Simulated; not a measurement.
# Li2Yb2F8, a composed functional: a self-consistent calculation at fixed positions

Program: an electronic-structure code (development build), plane waves with its own PAW datasets. The cell is strained, with displaced atoms. It was generated, and needn't be a real material.

## Input

Lengths are in Å, energies in eV and positions fractional. Keys for the starting density, mixing and convergence are left out.

```yaml
crystal:
  lattice:
    - [0.033049, 5.24008, 0.005744]
    - [5.14757, 0.033049, 0.023385]
    - [2.566193, 2.630641, -5.25572]
  atoms:
    - { symbol: Li, position: [0.373946, 0.12596, 0.741834] }
    - { symbol: Li, position: [0.635127, 0.882969, 0.243664] }
    - { symbol: Yb, position: [0.884167, 0.637235, 0.740927] }
    - { symbol: Yb, position: [0.111106, 0.364052, 0.269461] }
    - { symbol: F, position: [0.883454, 0.701826, 0.060677] }
    - { symbol: F, position: [0.179066, 0.04897, 0.588626] }
    - { symbol: F, position: [0.53161, 0.232576, 0.097793] }
    - { symbol: F, position: [0.7341, 0.365273, 0.606322] }
    - { symbol: F, position: [0.126845, 0.338833, 0.915107] }
    - { symbol: F, position: [0.841337, 0.980735, 0.380934] }
    - { symbol: F, position: [0.46491, 0.754395, 0.926502] }
    - { symbol: F, position: [0.252162, 0.644884, 0.420829] }
kpoints:
  mp_grid: { grid: [4, 4, 4], shift: [0.0, 0.0, 0.5] }
magnetization:
  spin_polarized: false
scf:
  occupations: { method: fermi_dirac }
  lower_state_search: "off"
hamiltonian:
  pseudopotentials: { kind: paw }
  xc: { exchange: rpbe, correlation: pbe }
basis:
  ecutwfc: 420
```

## Result

- Free energy: -34526.3483 eV per cell, -2877.1957 eV per atom (its zero depends on the PAW datasets)
- Energy extrapolated to zero smearing: -34526.0133 eV per cell
- Valence electrons: 110
- k-points at the start of the run: 32
- Spin: not polarised

Electrons near each atom are the smooth valence density's integral over a sphere (radii in Å: Li 1.40, Yb 1.40, F 0.96). The spheres may overlap, only waves up to 11 Å⁻¹ are summed, and the values aren't ionic charges.

| Atom | Electrons |
|---|---|
| Li 1 | 3.64 |
| Li 2 | 3.90 |
| Yb 3 | 22.03 |
| Yb 4 | 21.99 |
| F 5 | 6.76 |
| F 6 | 6.78 |
| F 7 | 6.75 |
| F 8 | 6.77 |
| F 9 | 6.76 |
| F 10 | 6.77 |
| F 11 | 6.75 |
| F 12 | 6.77 |

Long-wave Fourier components of the smooth valence density, as its integral over the cell times exp(-iG·r), in electrons:

| h k l | d, Å | Re | Im |
|---|---|---|---|
| 0 0 1 | 5.270 | -1.90 | 0.08 |
| 1 0 0 | 4.696 | 29.0 | -0.36 |
| 1 0 1 | 4.688 | -26.9 | 2.08 |
| 0 1 0 | 4.642 | -22.6 | -0.18 |
| 0 1 1 | 4.609 | -25.8 | -0.24 |
| 1 1 1 | 3.695 | -2.21 | 0.60 |
| 1 -1 0 | 3.649 | -0.13 | 0.06 |
| 1 1 0 | 3.037 | -32.7 | 1.20 |
| 1 1 2 | 3.014 | 31.7 | -2.59 |
| 1 -1 1 | 3.007 | 37.0 | 0.14 |
| 1 -1 -1 | 2.993 | -33.6 | -0.09 |
| 1 0 -1 | 2.921 | 5.93 | 2.22 |
| 1 0 2 | 2.915 | -7.92 | 0.67 |
| 0 1 -1 | 2.914 | 12.9 | 5.33 |

This state isn't known to be the ground state.
